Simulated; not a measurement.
# AlGe7O16, PBE: a self-consistent calculation at fixed positions

Program: an electronic-structure code (development build), plane waves with its own PAW datasets. The cell is a crystal's, with a point defect. It was generated, and needn't be a real material.

## Input

Lengths are in Å, energies in eV and positions fractional. Keys for the starting density, mixing and convergence are left out.

```yaml
crystal:
  lattice:
    - [4.45223125, 4.45223125, 0.0]
    - [-4.45223125, 4.45223125, 0.0]
    - [0.0, 0.0, 5.87694525]
  atoms:
    - { symbol: Al, position: [0.0, 0.0, 0.0] }
    - { symbol: Ge, position: [0.0, 0.0, 0.5] }
    - { symbol: Ge, position: [0.5, 0.5, 0.0] }
    - { symbol: Ge, position: [0.5, 0.5, 0.5] }
    - { symbol: Ge, position: [0.5, 0.0, 0.25] }
    - { symbol: Ge, position: [0.5, 0.0, 0.75] }
    - { symbol: Ge, position: [0.0, 0.5, 0.25] }
    - { symbol: Ge, position: [0.0, 0.5, 0.75] }
    - { symbol: O, position: [0.304, 0.0, 0.0], spin: 0.1667 }
    - { symbol: O, position: [0.304, 0.0, 0.5] }
    - { symbol: O, position: [0.804, 0.5, 0.0] }
    - { symbol: O, position: [0.804, 0.5, 0.5] }
    - { symbol: O, position: [0.696, 0.0, 0.0], spin: 0.1667 }
    - { symbol: O, position: [0.696, 0.0, 0.5] }
    - { symbol: O, position: [0.196, 0.5, 0.0] }
    - { symbol: O, position: [0.196, 0.5, 0.5] }
    - { symbol: O, position: [0.5, 0.696, 0.25] }
    - { symbol: O, position: [0.5, 0.696, 0.75] }
    - { symbol: O, position: [0.0, 0.196, 0.25], spin: 0.1667 }
    - { symbol: O, position: [0.0, 0.196, 0.75], spin: 0.1667 }
    - { symbol: O, position: [0.5, 0.304, 0.25] }
    - { symbol: O, position: [0.5, 0.304, 0.75] }
    - { symbol: O, position: [0.0, 0.804, 0.25], spin: 0.1667 }
    - { symbol: O, position: [0.0, 0.804, 0.75], spin: 0.1667 }
kpoints:
  mp_grid: { grid: [3, 3, 3], shift: [0.0, 0.0, 0.0] }
magnetization:
  spin_polarized: true
scf:
  occupations: { method: fermi_dirac, width: 0.0323 }
hamiltonian:
  pseudopotentials: { kind: paw }
  xc: pbe
basis:
  ecutwfc: 420
```

## Result

- Free energy: -39681.7926 eV per cell, -1653.4080 eV per atom (its zero depends on the PAW datasets)
- Energy extrapolated to zero smearing: -39681.7853 eV per cell
- Valence electrons: 197
- k-points at the start of the run: 8
- Spin: collinear, with every site's spin moment under 0.01 μB

Electrons near each atom are the smooth valence density's integral over a sphere (radii in Å: Al 1.40, Ge 1.40, O 0.95). The spheres may overlap, only waves up to 11 Å⁻¹ are summed, and the values aren't ionic charges.

| Atom | Electrons |
|---|---|
| Al 1 | 3.59 |
| Ge 2 | 14.15 |
| Ge 3 | 14.14 |
| Ge 4 | 14.13 |
| Ge 5 | 14.15 |
| Ge 6 | 14.15 |
| Ge 7 | 14.14 |
| Ge 8 | 14.14 |
| O 9 | 5.76 |
| O 10 | 5.78 |
| O 11 | 5.77 |
| O 12 | 5.77 |
| O 13 | 5.76 |
| O 14 | 5.78 |
| O 15 | 5.77 |
| O 16 | 5.77 |
| O 17 | 5.78 |
| O 18 | 5.78 |
| O 19 | 5.77 |
| O 20 | 5.77 |
| O 21 | 5.78 |
| O 22 | 5.78 |
| O 23 | 5.77 |
| O 24 | 5.77 |

Long-wave Fourier components of the smooth valence density, as its integral over the cell times exp(-iG·r), in electrons:

| h k l | d, Å | Re | Im |
|---|---|---|---|
| 0 1 0 | 6.296 | -10.4 | 0.00 |
| 1 0 0 | 6.296 | -10.3 | 0.00 |
| 0 0 1 | 5.877 | -10.3 | 0.00 |
| 1 1 0 | 4.452 | -9.96 | 0.00 |
| 1 -1 0 | 4.452 | -9.96 | 0.00 |
| 0 1 1 | 4.296 | -9.83 | 0.00 |
| 0 1 -1 | 4.296 | -9.83 | 0.00 |
| 1 0 1 | 4.296 | -9.92 | 0.00 |
| 1 0 -1 | 4.296 | -9.92 | 0.00 |
| 1 1 1 | 3.549 | -9.50 | 0.00 |
| 1 1 -1 | 3.549 | -9.50 | 0.00 |
| 1 -1 1 | 3.549 | -9.50 | 0.00 |
| 1 -1 -1 | 3.549 | -9.50 | 0.00 |
| 0 2 0 | 3.148 | 76.2 | 0.00 |

This state isn't known to be the ground state.
